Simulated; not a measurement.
# Ti4Tb6Ga6, PBE: a self-consistent calculation at fixed positions

Program: an electronic-structure code (development build), plane waves with its own PAW datasets. The cell is a known structure type with other elements put in, at an estimated volume. It was generated, and needn't be a real material.

## Input

Lengths are in Å, energies in eV and positions fractional. Keys for the starting density, mixing and convergence are left out.

```yaml
crystal:
  lattice:
    - [8.564424, 0.0, 0.0]
    - [-4.282212, 7.417013, 0.0]
    - [0.0, 0.0, 5.956549]
  atoms:
    - { symbol: Ti, position: [0.3333, 0.6667, 0.0] }
    - { symbol: Ti, position: [0.6666, 0.3333, 0.5] }
    - { symbol: Ti, position: [0.6667, 0.3333, 0.0] }
    - { symbol: Ti, position: [0.3334, 0.6667, 0.5] }
    - { symbol: Tb, position: [0.239, 0.0, 0.25] }
    - { symbol: Tb, position: [0.239, 0.239, 0.75] }
    - { symbol: Tb, position: [0.0, 0.239, 0.25] }
    - { symbol: Tb, position: [0.761, 0.0, 0.75] }
    - { symbol: Tb, position: [0.761, 0.761, 0.25] }
    - { symbol: Tb, position: [0.0, 0.761, 0.75] }
    - { symbol: Ga, position: [0.61, 0.0, 0.25] }
    - { symbol: Ga, position: [0.61, 0.61, 0.75] }
    - { symbol: Ga, position: [0.0, 0.61, 0.25] }
    - { symbol: Ga, position: [0.39, 0.0, 0.75] }
    - { symbol: Ga, position: [0.39, 0.39, 0.25] }
    - { symbol: Ga, position: [0.0, 0.39, 0.75] }
kpoints:
  mp_grid: { grid: [3, 3, 3], shift: [0.0, 0.0, 0.5] }
magnetization:
  spin_polarized: false
scf:
  occupations: { method: gaussian, width: 0.0522 }
  lower_state_search: "off"
hamiltonian:
  pseudopotentials: { kind: paw }
  xc: pbe
basis:
  ecutwfc: 420
```

## Result

- Free energy: -92330.6063 eV per cell, -5770.6629 eV per atom (its zero depends on the PAW datasets)
- Energy extrapolated to zero smearing: -92330.4943 eV per cell
- Valence electrons: 240
- k-points at the start of the run: 10
- Spin: not polarised

Electrons near each atom are the smooth valence density's integral over a sphere (radii in Å: Ti 1.40, Tb 1.40, Ga 1.40). The spheres may overlap, only waves up to 11 Å⁻¹ are summed, and the values aren't ionic charges.

| Atom | Electrons |
|---|---|
| Ti 1 | 10.54 |
| Ti 2 | 10.54 |
| Ti 3 | 10.54 |
| Ti 4 | 10.54 |
| Tb 5 | 16.88 |
| Tb 6 | 16.88 |
| Tb 7 | 16.88 |
| Tb 8 | 16.88 |
| Tb 9 | 16.88 |
| Tb 10 | 16.88 |
| Ga 11 | 12.00 |
| Ga 12 | 12.01 |
| Ga 13 | 12.01 |
| Ga 14 | 12.00 |
| Ga 15 | 12.01 |
| Ga 16 | 12.01 |

Long-wave Fourier components of the smooth valence density, as its integral over the cell times exp(-iG·r), in electrons:

| h k l | d, Å | Re | Im |
|---|---|---|---|
| 0 1 0 | 7.417 | 4.27 | 0.00 |
| 1 0 0 | 7.417 | 4.26 | 0.00 |
| 1 -1 0 | 7.417 | 4.26 | 0.00 |
| 1 1 0 | 4.282 | -17.1 | 0.00 |
| 1 -2 0 | 4.282 | -17.1 | 0.00 |
| 2 -1 0 | 4.282 | -17.1 | 0.00 |
| 0 2 0 | 3.708 | -15.4 | 0.00 |
| 2 0 0 | 3.708 | -15.4 | 0.00 |
| 2 -2 0 | 3.708 | -15.4 | 0.00 |
| 1 1 1 | 3.477 | -3.41 | 0.00 |
| 1 1 -1 | 3.477 | 3.41 | 0.00 |
| 1 -2 1 | 3.477 | -3.41 | 0.00 |
| 1 -2 -1 | 3.477 | 3.41 | 0.00 |
| 2 -1 1 | 3.477 | 3.41 | 0.00 |

This state isn't known to be the ground state.
